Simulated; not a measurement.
# Ti2Si4, PBE: a self-consistent calculation at fixed positions

Program: an electronic-structure code (development build), plane waves with its own PAW datasets. The cell is a known structure type with other elements put in, at an estimated volume. It was generated, and needn't be a real material.

## Input

Lengths are in Å, energies in eV and positions fractional. Keys for the starting density, mixing and convergence are left out.

```yaml
crystal:
  lattice:
    - [0.0, 6.2873, 0.0]
    - [-1.814989, 3.14365, 3.877526]
    - [1.814989, 3.14365, 3.877526]
  atoms:
    - { symbol: Ti, position: [0.0, 0.0, 0.0] }
    - { symbol: Ti, position: [0.5, 0.5, 0.5] }
    - { symbol: Si, position: [0.08335, 0.25005, 0.24995] }
    - { symbol: Si, position: [0.58335, 0.75005, 0.74995] }
    - { symbol: Si, position: [0.41665, 0.25005, 0.24995] }
    - { symbol: Si, position: [0.91665, 0.75005, 0.74995] }
kpoints:
  mp_grid: { grid: [4, 6, 6], shift: [0.5, 0.5, 0.5] }
magnetization:
  spin_polarized: true
  magnetic_field: -90.78
scf:
  occupations: { method: fermi_dirac, width: 0.1165 }
hamiltonian:
  pseudopotentials: { kind: paw }
  xc: pbe
basis:
  ecutwfc: 420
```

## Result

- Free energy: -7540.8331 eV per cell, -1256.8055 eV per atom (its zero depends on the PAW datasets)
- Energy extrapolated to zero smearing: -7540.7189 eV per cell
- Valence electrons: 40
- k-points at the start of the run: 42
- Spin: collinear
- Total spin moment of the cell: about -0.1 μB

Electrons near each atom are the smooth valence density's integral over a sphere (radii in Å: Ti 1.40, Si 1.40). The spheres may overlap, only waves up to 11 Å⁻¹ are summed, and the values aren't ionic charges. The spin moments are the program's own, from other spheres that don't overlap.

| Atom | Electrons | Spin moment, μB |
|---|---|---|
| Ti 1 | 10.82 | -0.03 |
| Ti 2 | 10.82 | -0.03 |
| Si 3 | 4.28 | 0.00 |
| Si 4 | 4.28 | 0.00 |
| Si 5 | 4.28 | 0.00 |
| Si 6 | 4.28 | 0.00 |

Long-wave Fourier components of the smooth valence density, as its integral over the cell times exp(-iG·r), in electrons:

| h k l | d, Å | Re | Im |
|---|---|---|---|
| 0 1 1 | 3.877 | 9.64 | 0.00 |
| 1 1 0 | 3.144 | 12.6 | 0.00 |
| 1 0 1 | 3.144 | 12.6 | 0.00 |
| 2 1 1 | 3.144 | 12.6 | 0.00 |
| 1 2 1 | 2.442 | 13.1 | 0.00 |
| 1 -1 0 | 2.442 | 13.1 | 0.00 |
| 1 0 -1 | 2.442 | 13.1 | 0.00 |
| 1 1 2 | 2.442 | 13.1 | 0.00 |
| 2 0 0 | 2.442 | 13.1 | 0.00 |
| 2 2 2 | 2.442 | 13.1 | 0.00 |
| 0 2 2 | 1.939 | 9.40 | 0.00 |
| 0 1 -1 | 1.815 | 7.93 | 0.00 |
| 3 1 2 | 1.815 | 7.94 | 0.00 |
| 3 2 1 | 1.815 | 7.94 | 0.00 |

This state isn't known to be the ground state.
